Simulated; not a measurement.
# FNi2P2O8, a composed functional +U: a self-consistent calculation at fixed positions

Program: an electronic-structure code (development build), plane waves with its own PAW datasets. The cell is a known structure type with other elements put in, at an estimated volume. It was generated, and needn't be a real material.

## Input

Lengths are in Å, energies in eV and positions fractional. Keys for the starting density, mixing and convergence are left out.

```yaml
crystal:
  lattice:
    - [2.28135691, 3.95142435, 0.0]
    - [-2.28135691, 3.95142435, 0.0]
    - [-2.28135691, 1.31713842, 7.36616591]
  atoms:
    - { symbol: F, position: [0.5, 0.0, 0.5] }
    - { symbol: Ni, position: [0.33117, 0.33766, 0.99351], spin: 2.0 }
    - { symbol: Ni, position: [0.66883, 0.66234, 0.00649], spin: 2.0 }
    - { symbol: P, position: [0.07358, 0.85284, 0.22074] }
    - { symbol: P, position: [0.92642, 0.14716, 0.77926] }
    - { symbol: O, position: [0.138, 0.724, 0.414] }
    - { symbol: O, position: [0.862, 0.276, 0.586] }
    - { symbol: O, position: [0.06129, 0.20042, 0.15537] }
    - { symbol: O, position: [0.73829, 0.90592, 0.15537] }
    - { symbol: O, position: [0.35579, 0.58292, 0.15537] }
    - { symbol: O, position: [0.93871, 0.79958, 0.84463] }
    - { symbol: O, position: [0.26171, 0.09408, 0.84463] }
    - { symbol: O, position: [0.64421, 0.41708, 0.84463] }
kpoints:
  mp_grid: { grid: [5, 5, 3], shift: [0.0, 0.5, 0.0] }
magnetization:
  spin_polarized: true
scf:
  occupations: { method: fermi_dirac }
  lower_state_search: "off"
hamiltonian:
  pseudopotentials: { kind: paw }
  xc:
    exchange: { pbe: { weight: 1.0, kappa: 0.718, mu: 0.2139 } }
    correlation: { pbe: 1.0 }
  hubbard:
    projectors: all-electron-ortho-atomic
    sites: [{ species: Ni, l: d, u_eff: 1.5 }]
basis:
  ecutwfc: 420
```

## Result

- Free energy: -18511.0503 eV per cell, -1423.9269 eV per atom (its zero depends on the PAW datasets)
- Energy extrapolated to zero smearing: -18510.9602 eV per cell
- Valence electrons: 101
- k-points at the start of the run: 38
- Spin: collinear
- Total spin moment of the cell: about 1.0 μB

Electrons near each atom are the smooth valence density's integral over a sphere (radii in Å: F 0.96, Ni 1.38, P 1.39, O 0.95). The spheres may overlap, only waves up to 11 Å⁻¹ are summed, and the values aren't ionic charges. The spin moments are the program's own, from other spheres that don't overlap.

| Atom | Electrons | Spin moment, μB |
|---|---|---|
| F 1 | 6.36 | -0.76 |
| Ni 2 | 18.41 | 1.25 |
| Ni 3 | 18.41 | 1.25 |
| P 4 | 11.24 | 0.01 |
| P 5 | 11.24 | 0.01 |
| O 6 | 5.81 | -0.32 |
| O 7 | 5.81 | -0.32 |
| O 8 | 5.99 | 0.01 |
| O 9 | 5.99 | 0.01 |
| O 10 | 5.99 | 0.01 |
| O 11 | 5.99 | 0.01 |
| O 12 | 5.99 | 0.01 |
| O 13 | 5.99 | 0.01 |

Long-wave Fourier components of the smooth valence density, as its integral over the cell times exp(-iG·r), in electrons:

| h k l | d, Å | Re | Im |
|---|---|---|---|
| 0 0 1 | 7.366 | 37.7 | 0.00 |
| 0 1 1 | 3.890 | -7.28 | 0.00 |
| 1 1 0 | 3.890 | -7.28 | 0.00 |
| 1 0 0 | 3.890 | -7.28 | 0.00 |
| 1 1 1 | 3.721 | -5.57 | 0.00 |
| 0 1 0 | 3.721 | -5.57 | 0.00 |
| 1 0 -1 | 3.721 | -5.57 | 0.00 |
| 0 0 2 | 3.683 | 24.4 | 0.00 |
| 0 1 2 | 3.214 | -16.7 | 0.00 |
| 1 1 -1 | 3.214 | -16.7 | 0.00 |
| 1 0 1 | 3.214 | -16.7 | 0.00 |
| 0 1 -1 | 2.946 | -24.8 | 0.00 |
| 1 1 2 | 2.946 | -24.8 | 0.00 |
| 1 0 -2 | 2.946 | -24.8 | 0.00 |

This state isn't known to be the ground state.
